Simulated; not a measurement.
# HSnGaCaMnPt3, a composed functional: a self-consistent calculation at fixed positions

Program: an electronic-structure code (development build), plane waves with its own PAW datasets. The cell is a stack of two films. It was generated, and needn't be a real material.

## Input

Lengths are in Å, energies in eV and positions fractional. Keys for the starting density, mixing and convergence are left out.

```yaml
crystal:
  lattice:
    - [4.223097, -0.000141, 0.001993]
    - [1.117874, 3.915289, 0.004059]
    - [0.004592, 0.008759, 9.731836]
  atoms:
    - { symbol: H, position: [0.342684, 0.705972, 0.083759] }
    - { symbol: Sn, position: [0.036806, 0.336328, 0.377888] }
    - { symbol: Ga, position: [0.364309, 0.731931, 0.450292] }
    - { symbol: Ca, position: [0.662956, 0.990022, 0.089163] }
    - { symbol: Mn, position: [0.084274, 0.593018, 0.9024] }
    - { symbol: Pt, position: [0.092348, 0.072016, 0.693359] }
    - { symbol: Pt, position: [0.610807, 0.498413, 0.698507] }
    - { symbol: Pt, position: [0.568394, 0.127821, 0.891842] }
kpoints:
  mp_grid: { grid: [5, 5, 2], shift: [0.0, 0.5, 0.0] }
magnetization:
  spin_polarized: true
scf:
  occupations: { method: fermi_dirac }
hamiltonian:
  pseudopotentials: { kind: paw }
  xc: { exchange: rpw86, correlation: lyp }
basis:
  ecutwfc: 420
```

## Result

- Free energy: -53416.4657 eV per cell, -6677.0582 eV per atom (its zero depends on the PAW datasets)
- Energy extrapolated to zero smearing: -53416.3752 eV per cell
- Valence electrons: 107
- k-points at the start of the run: 26
- Spin: collinear
- Total spin moment of the cell: about 4.3 μB

Electrons near each atom are the smooth valence density's integral over a sphere (radii in Å: H 0.66, Sn 1.40, Ga 1.40, Ca 1.40, Mn 1.40, Pt 1.40). The spheres may overlap, only waves up to 11 Å⁻¹ are summed, and the values aren't ionic charges. The spin moments are the program's own, from other spheres that don't overlap.

| Atom | Electrons | Spin moment, μB |
|---|---|---|
| H 1 | 0.66 | 0.01 |
| Sn 2 | 12.34 | -0.01 |
| Ga 3 | 12.13 | 0.00 |
| Ca 4 | 9.58 | 0.01 |
| Mn 5 | 14.29 | 3.47 |
| Pt 6 | 17.10 | 0.09 |
| Pt 7 | 17.23 | 0.08 |
| Pt 8 | 17.59 | 0.14 |

Long-wave Fourier components of the smooth valence density, as its integral over the cell times exp(-iG·r), in electrons:

| h k l | d, Å | Re | Im |
|---|---|---|---|
| 0 0 1 | 9.732 | 1.05 | 32.9 |
| 0 0 2 | 4.866 | -2.21 | 17.8 |
| 1 0 0 | 4.061 | -2.17 | -4.15 |
| 0 1 0 | 3.915 | -1.65 | -5.84 |
| 1 0 1 | 3.748 | -7.81 | 9.05 |
| 1 0 -1 | 3.747 | -2.91 | 15.5 |
| 0 1 1 | 3.635 | 14.5 | -3.44 |
| 0 1 -1 | 3.630 | 3.61 | -1.59 |
| 1 1 0 | 3.309 | 5.44 | -3.51 |
| 0 0 3 | 3.244 | 11.3 | -12.1 |
| 1 1 1 | 3.134 | -16.5 | 46.7 |
| 1 1 -1 | 3.131 | -17.0 | 23.3 |
| 1 0 2 | 3.118 | 5.08 | -0.30 |
| 1 0 -2 | 3.117 | -16.4 | -11.2 |

This state isn't known to be the ground state.
